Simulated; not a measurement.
# Si3Ni9Li3, PBE: a self-consistent calculation at fixed positions

Program: an electronic-structure code (development build), plane waves with its own PAW datasets. The cell is a known structure type with other elements put in, then strained and with its atoms displaced. It was generated, and needn't be a real material.

## Input

Lengths are in Å, energies in eV and positions fractional. Keys for the starting density, mixing and convergence are left out.

```yaml
crystal:
  lattice:
    - [4.657404, 7.61995, 0.108964]
    - [-4.345732, 7.440006, 0.050369]
    - [0.017561, 0.027569, 2.660561]
  atoms:
    - { symbol: Si, position: [0.017773, 0.001825, 0.4856] }
    - { symbol: Si, position: [0.332698, 0.317325, 0.963827] }
    - { symbol: Si, position: [0.658083, 0.667569, 0.969772] }
    - { symbol: Ni, position: [0.528362, 0.310126, 0.519445] }
    - { symbol: Ni, position: [0.320803, 0.175151, 0.482679] }
    - { symbol: Ni, position: [0.171825, 0.509858, 0.505415] }
    - { symbol: Ni, position: [0.850215, 0.68025, 0.510557] }
    - { symbol: Ni, position: [0.48023, 0.8535, 0.508418] }
    - { symbol: Ni, position: [0.689514, 0.467809, 0.517387] }
    - { symbol: Li, position: [0.331797, 0.661053, 0.014755] }
    - { symbol: Li, position: [0.668308, 0.003981, 0.962521] }
    - { symbol: Li, position: [0.004084, 0.354303, 0.955199] }
    - { symbol: Ni, position: [0.835727, 0.168747, 0.996909] }
    - { symbol: Ni, position: [0.173527, 0.00759, 0.014337] }
    - { symbol: Ni, position: [0.988808, 0.82969, 0.028491] }
kpoints:
  mp_grid: { grid: [3, 3, 7], shift: [0.0, 0.5, 0.0] }
magnetization:
  spin_polarized: false
scf:
  occupations: { method: fermi_dirac }
  lower_state_search: "off"
hamiltonian:
  pseudopotentials: { kind: paw }
  xc: pbe
basis:
  ecutwfc: 420
```

## Result

- Free energy: -55077.5932 eV per cell, -3671.8395 eV per atom (its zero depends on the PAW datasets)
- Energy extrapolated to zero smearing: -55077.5050 eV per cell
- Valence electrons: 183
- k-points at the start of the run: 32
- Spin: not polarised

Electrons near each atom are the smooth valence density's integral over a sphere (radii in Å: Si 1.40, Ni 1.38, Li 1.40). The spheres may overlap, only waves up to 11 Å⁻¹ are summed, and the values aren't ionic charges.

| Atom | Electrons |
|---|---|
| Si 1 | 5.87 |
| Si 2 | 6.34 |
| Si 3 | 4.88 |
| Ni 4 | 17.93 |
| Ni 5 | 18.61 |
| Ni 6 | 18.07 |
| Ni 7 | 17.89 |
| Ni 8 | 17.96 |
| Ni 9 | 18.04 |
| Li 10 | 2.74 |
| Li 11 | 2.84 |
| Li 12 | 2.80 |
| Ni 13 | 18.14 |
| Ni 14 | 18.32 |
| Ni 15 | 18.09 |

Long-wave Fourier components of the smooth valence density, as its integral over the cell times exp(-iG·r), in electrons:

| h k l | d, Å | Re | Im |
|---|---|---|---|
| 1 0 0 | 7.864 | 4.29 | 0.29 |
| 0 1 0 | 7.588 | 4.31 | -5.28 |
| 1 1 0 | 7.524 | -0.20 | 3.13 |
| 1 -1 0 | 4.498 | 15.8 | -40.2 |
| 2 1 0 | 4.459 | 16.5 | 41.6 |
| 1 2 0 | 4.308 | 13.9 | -41.2 |
| 2 0 0 | 3.932 | -5.47 | 3.99 |
| 0 2 0 | 3.794 | -5.32 | 3.39 |
| 2 2 0 | 3.762 | -4.77 | -4.64 |
| 2 -1 0 | 2.964 | 15.8 | -3.03 |
| 3 1 0 | 2.945 | 1.55 | -0.68 |
| 1 -2 0 | 2.919 | 9.14 | 1.23 |
| 3 2 0 | 2.890 | 3.88 | -3.27 |
| 1 3 0 | 2.830 | 9.39 | -8.65 |

This state isn't known to be the ground state.
